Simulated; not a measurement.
# In2ZnTe4, PBE: a self-consistent calculation at fixed positions

Program: an electronic-structure code (development build), plane waves with its own PAW datasets. The cell is strained, with displaced atoms. It was generated, and needn't be a real material.

## Input

Lengths are in Å, energies in eV and positions fractional. Keys for the starting density, mixing and convergence are left out.

```yaml
crystal:
  lattice:
    - [-0.003166, 6.121569, -0.001842]
    - [6.129115, -0.003166, -0.00786]
    - [3.070832, 3.061042, -6.119556]
  atoms:
    - { symbol: In, position: [0.489666, 0.467261, 0.0352] }
    - { symbol: In, position: [0.779049, 0.251677, 0.498301] }
    - { symbol: Zn, position: [0.995001, 0.081592, 0.009784] }
    - { symbol: Te, position: [0.36867, 0.346703, 0.759609] }
    - { symbol: Te, position: [0.627982, 0.163007, 0.258497] }
    - { symbol: Te, position: [0.90085, 0.837576, 0.763011] }
    - { symbol: Te, position: [0.120027, 0.628815, 0.263859] }
kpoints:
  mp_grid: { grid: [4, 4, 3], shift: [0.0, 0.5, 0.0] }
magnetization:
  spin_polarized: false
scf:
  occupations: { method: fermi_dirac }
  lower_state_search: "off"
hamiltonian:
  pseudopotentials: { kind: paw }
  xc: pbe
basis:
  ecutwfc: 420
```

## Result

- Free energy: -42434.2825 eV per cell, -6062.0404 eV per atom (its zero depends on the PAW datasets)
- Energy extrapolated to zero smearing: -42434.2824 eV per cell
- Valence electrons: 102
- k-points at the start of the run: 24
- Spin: not polarised

Electrons near each atom are the smooth valence density's integral over a sphere (radii in Å: In 1.40, Zn 1.40, Te 1.40). The spheres may overlap, only waves up to 11 Å⁻¹ are summed, and the values aren't ionic charges.

| Atom | Electrons |
|---|---|
| In 1 | 11.74 |
| In 2 | 11.69 |
| Zn 3 | 11.36 |
| Te 4 | 14.28 |
| Te 5 | 14.47 |
| Te 6 | 14.12 |
| Te 7 | 14.24 |

Long-wave Fourier components of the smooth valence density, as its integral over the cell times exp(-iG·r), in electrons:

| h k l | d, Å | Re | Im |
|---|---|---|---|
| 0 0 1 | 6.115 | 10.5 | -3.14 |
| 0 1 1 | 5.485 | -3.43 | 6.77 |
| 1 0 1 | 5.475 | 0.65 | -7.45 |
| 0 1 0 | 5.474 | -4.30 | -19.1 |
| 1 0 0 | 5.473 | 4.08 | 8.51 |
| 1 -1 0 | 4.333 | 7.59 | -4.20 |
| 1 1 1 | 4.329 | 7.97 | -9.27 |
| 1 -1 -1 | 3.538 | 24.8 | -37.6 |
| 1 1 2 | 3.537 | 18.9 | -50.0 |
| 1 -1 1 | 3.533 | 30.1 | 41.1 |
| 1 1 0 | 3.530 | 24.2 | 38.6 |
| 0 1 2 | 3.398 | 0.69 | -10.9 |
| 1 0 2 | 3.394 | 1.38 | 12.5 |
| 1 0 -1 | 3.392 | -2.68 | -10.3 |

This state isn't known to be the ground state.
